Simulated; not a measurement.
# Co2F6, r2SCAN: a self-consistent calculation at fixed positions

Program: an electronic-structure code (development build), plane waves with its own PAW datasets. The cell is a known structure type with other elements put in, at an estimated volume. It was generated, and needn't be a real material.

## Input

Lengths are in Å, energies in eV and positions fractional. Keys for the starting density, mixing and convergence are left out.

```yaml
crystal:
  lattice:
    - [3.80183432, 0.0, 0.0]
    - [0.0, 3.80183432, 0.0]
    - [0.0, 0.0, 7.60366864]
  atoms:
    - { symbol: Co, position: [0.0, 0.0, 0.0], spin: 4.0 }
    - { symbol: Co, position: [0.0, 0.0, 0.5], spin: -4.0 }
    - { symbol: F, position: [0.5, 0.0, 0.0] }
    - { symbol: F, position: [0.5, 0.0, 0.5] }
    - { symbol: F, position: [0.0, 0.5, 0.0] }
    - { symbol: F, position: [0.0, 0.5, 0.5] }
    - { symbol: F, position: [0.0, 0.0, 0.25] }
    - { symbol: F, position: [0.0, 0.0, 0.75] }
kpoints:
  mp_grid: { grid: [5, 5, 3], shift: [0.5, 0.5, 0.0] }
magnetization:
  spin_polarized: true
scf:
  occupations: { method: gaussian, width: 0.0238 }
hamiltonian:
  pseudopotentials: { kind: paw }
  xc: r2scan
basis:
  ecutwfc: 500
```

## Result

- Free energy: -15120.9256 eV per cell, -1890.1157 eV per atom (its zero depends on the PAW datasets)
- Energy extrapolated to zero smearing: -15120.9253 eV per cell
- Valence electrons: 76
- k-points at the start of the run: 38 (the crystal's symmetry wasn't imposed)
- Spin: collinear
- Total spin moment of the cell: about -0.1 μB

Electrons near each atom are the smooth valence density's integral over a sphere (radii in Å: Co 1.39, F 0.96). The spheres may overlap, only waves up to 11 Å⁻¹ are summed, and the values aren't ionic charges. The spin moments are the program's own, from other spheres that don't overlap.

| Atom | Electrons | Spin moment, μB |
|---|---|---|
| Co 1 | 17.12 | 3.07 |
| Co 2 | 17.10 | -3.10 |
| F 3 | 6.75 | 0.21 |
| F 4 | 6.76 | -0.17 |
| F 5 | 6.75 | 0.20 |
| F 6 | 6.75 | -0.18 |
| F 7 | 6.75 | -0.05 |
| F 8 | 6.75 | -0.05 |

Long-wave Fourier components of the smooth valence density, as the integral over the cell of the density times exp(-iG·r), in electrons:

| h k l | d, Å | Re | Im |
|---|---|---|---|
| 0 0 2 | 3.802 | 38.9 | 0.00 |
| 0 1 0 | 3.802 | 38.8 | 0.00 |
| 1 0 0 | 3.802 | 38.8 | 0.00 |
| 0 1 -1 | 3.401 | 0.05 | 0.00 |
| 1 0 1 | 3.401 | 0.05 | 0.00 |
| 1 0 -1 | 3.401 | 0.06 | 0.00 |
| 0 1 2 | 2.688 | 12.8 | 0.00 |
| 0 1 -2 | 2.688 | 12.7 | 0.00 |
| 1 0 2 | 2.688 | 12.7 | 0.00 |
| 1 0 -2 | 2.688 | 12.7 | 0.00 |
| 1 1 0 | 2.688 | 12.8 | 0.00 |
| 1 -1 0 | 2.688 | 12.6 | 0.00 |
| 0 0 3 | 2.535 | -0.10 | 0.00 |
| 1 1 1 | 2.535 | 0.09 | 0.00 |

This state isn't known to be the ground state.
